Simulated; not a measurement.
# KCu2Se2, HSE06: a self-consistent calculation at fixed positions

Program: an electronic-structure code (development build), plane waves with its own PAW datasets. The cell is strained, with displaced atoms. It was generated, and needn't be a real material.

## Input

Lengths are in Å, energies in eV and positions fractional. Keys for the starting density, mixing and convergence are left out.

```yaml
crystal:
  lattice:
    - [-2.787394, 2.849107, 0.103484]
    - [2.68859, 0.150158, 7.030791]
    - [2.749147, 2.811048, 0.037441]
  atoms:
    - { symbol: K, position: [0.494879, 0.993726, 0.495439] }
    - { symbol: Cu, position: [0.251199, 0.503286, 0.26645], spin: 1.0 }
    - { symbol: Cu, position: [0.763347, 0.501892, 0.752818], spin: -1.0 }
    - { symbol: Se, position: [0.156422, 0.285151, 0.878546] }
    - { symbol: Se, position: [0.859748, 0.716487, 0.112651] }
kpoints:
  mp_grid: { grid: [3, 2, 3], shift: [0, 0, 0] }
magnetization:
  spin_polarized: true
scf:
  occupations: { method: fermi_dirac }
hamiltonian:
  pseudopotentials: { kind: paw }
  xc: hse06
basis:
  ecutwfc: 420
```

## Result

The hybrid ran on the mesh above. Its free energy and density were then corrected to a 5×3×5 mesh, by adding the change that a PBE run showed between the two meshes.

- Free energy: -25731.0685 eV per cell, -5146.2137 eV per atom (its zero depends on the PAW datasets)
- Valence electrons: 79
- k-points at the start of the run: 10
- Spin: collinear
- Total spin moment of the cell: about 0.3 μB

Electrons near each atom are the smooth valence density's integral over a sphere (radii in Å: K 1.40, Cu 1.40, Se 1.40). The spheres may overlap, only waves up to 11 Å⁻¹ are summed, and the values aren't ionic charges. The spin moments are the program's own, from other spheres that don't overlap.

| Atom | Electrons | Spin moment, μB |
|---|---|---|
| K 1 | 7.80 | 0.00 |
| Cu 2 | 18.54 | 0.05 |
| Cu 3 | 18.54 | 0.05 |
| Se 4 | 15.08 | 0.07 |
| Se 5 | 15.10 | 0.06 |

Long-wave Fourier components of the smooth valence density, as its integral over the cell times exp(-iG·r), in electrons:

| h k l | d, Å | Re | Im |
|---|---|---|---|
| 0 1 0 | 7.056 | -34.5 | 0.93 |
| 1 0 0 | 3.883 | 10.1 | -1.01 |
| 0 1 1 | 3.804 | 7.86 | -0.25 |
| 1 -1 0 | 3.782 | 8.93 | -0.67 |
| 0 0 1 | 3.769 | 11.0 | 0.42 |
| 0 2 0 | 3.528 | 15.0 | -0.34 |
| 1 1 0 | 3.118 | -26.5 | 0.83 |
| 0 2 1 | 3.043 | -27.5 | -0.77 |
| 0 1 -1 | 2.990 | -21.5 | 0.58 |
| 1 -2 0 | 2.966 | -22.5 | 0.97 |
| 1 0 1 | 2.827 | -2.96 | 2.84 |
| 1 -1 -1 | 2.768 | -2.92 | -2.55 |
| 1 1 1 | 2.670 | 23.9 | -2.70 |
| 1 0 -1 | 2.597 | 29.6 | 0.57 |

This state isn't known to be the ground state.
